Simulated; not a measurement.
# S4GeHgCu2, a composed functional: a self-consistent calculation at fixed positions

Program: an electronic-structure code (development build), plane waves with its own PAW datasets. The cell matches entry 1532032 of the Crystallography Open Database, at 1.040 times its volume per atom.

## Input

Lengths are in Å, energies in eV and positions fractional. Keys for the starting density, mixing and convergence are left out.

```yaml
crystal:
  lattice:
    - [0.0, 5.558698, 0.0]
    - [5.558698, 0.0, 0.0]
    - [2.779349, 2.779349, -5.339736]
  atoms:
    - { symbol: S, position: [0.4, 0.4, 0.7358] }
    - { symbol: S, position: [0.6, 0.1358, 0.2642] }
    - { symbol: S, position: [0.8642, 0.8642, 0.7358] }
    - { symbol: S, position: [0.1358, 0.6, 0.2642] }
    - { symbol: Ge, position: [0.5, 0.5, 0.0] }
    - { symbol: Hg, position: [0.0, 0.0, 0.0] }
    - { symbol: Cu, position: [0.75, 0.25, 0.5] }
    - { symbol: Cu, position: [0.25, 0.75, 0.5] }
kpoints:
  mp_grid: { grid: [2, 2, 2], shift: [0, 0, 0] }
magnetization:
  spin_polarized: false
scf:
  occupations: { method: cold, width: 0.0771 }
hamiltonian:
  pseudopotentials: { kind: paw }
  xc:
    exchange: hjs_pbesol
    correlation: pbesol
    exx: { coeff: 0.332, omega: 0.229 }
total_charge: -1
basis:
  ecutwfc: 420
```

## Result

The hybrid ran on the mesh above. Its free energy and density were then corrected to a 4×4×4 mesh, by adding the change that a PBEsol run showed between the two meshes.

- Free energy: -34758.2444 eV per cell, -4344.7805 eV per atom (its zero depends on the PAW datasets)
- Valence electrons: 97
- k-points at the start of the run: 4
- Spin: not polarised

Electrons near each atom are the smooth valence density's integral over a sphere (radii in Å: S 1.32, Ge 1.40, Hg 1.40, Cu 1.40). The spheres may overlap, only waves up to 11 Å⁻¹ are summed, and the values aren't ionic charges.

| Atom | Electrons |
|---|---|
| S 1 | 5.48 |
| S 2 | 5.48 |
| S 3 | 5.48 |
| S 4 | 5.48 |
| Ge 5 | 13.16 |
| Hg 6 | 18.71 |
| Cu 7 | 18.75 |
| Cu 8 | 18.75 |

Long-wave Fourier components of the smooth valence density, as its integral over the cell times exp(-iG·r), in electrons:

| h k l | d, Å | Re | Im |
|---|---|---|---|
| 0 0 1 | 5.340 | -7.30 | 0.00 |
| 0 1 0 | 4.931 | 3.38 | 0.00 |
| 0 1 1 | 4.931 | 3.38 | 0.00 |
| 1 0 0 | 4.931 | 3.38 | 0.00 |
| 1 0 1 | 4.931 | 3.38 | 0.00 |
| 1 1 1 | 3.931 | -6.33 | 0.00 |
| 1 -1 0 | 3.931 | -6.33 | 0.00 |
| 1 1 0 | 3.166 | 52.8 | 11.3 |
| 1 1 2 | 3.166 | 52.8 | -11.3 |
| 1 -1 1 | 3.166 | 52.8 | 11.3 |
| 1 -1 -1 | 3.166 | 52.8 | -11.3 |
| 0 1 2 | 2.998 | 3.89 | 0.00 |
| 0 1 -1 | 2.998 | 3.89 | 0.00 |
| 1 0 2 | 2.998 | 3.89 | 0.00 |

This state isn't known to be the ground state.
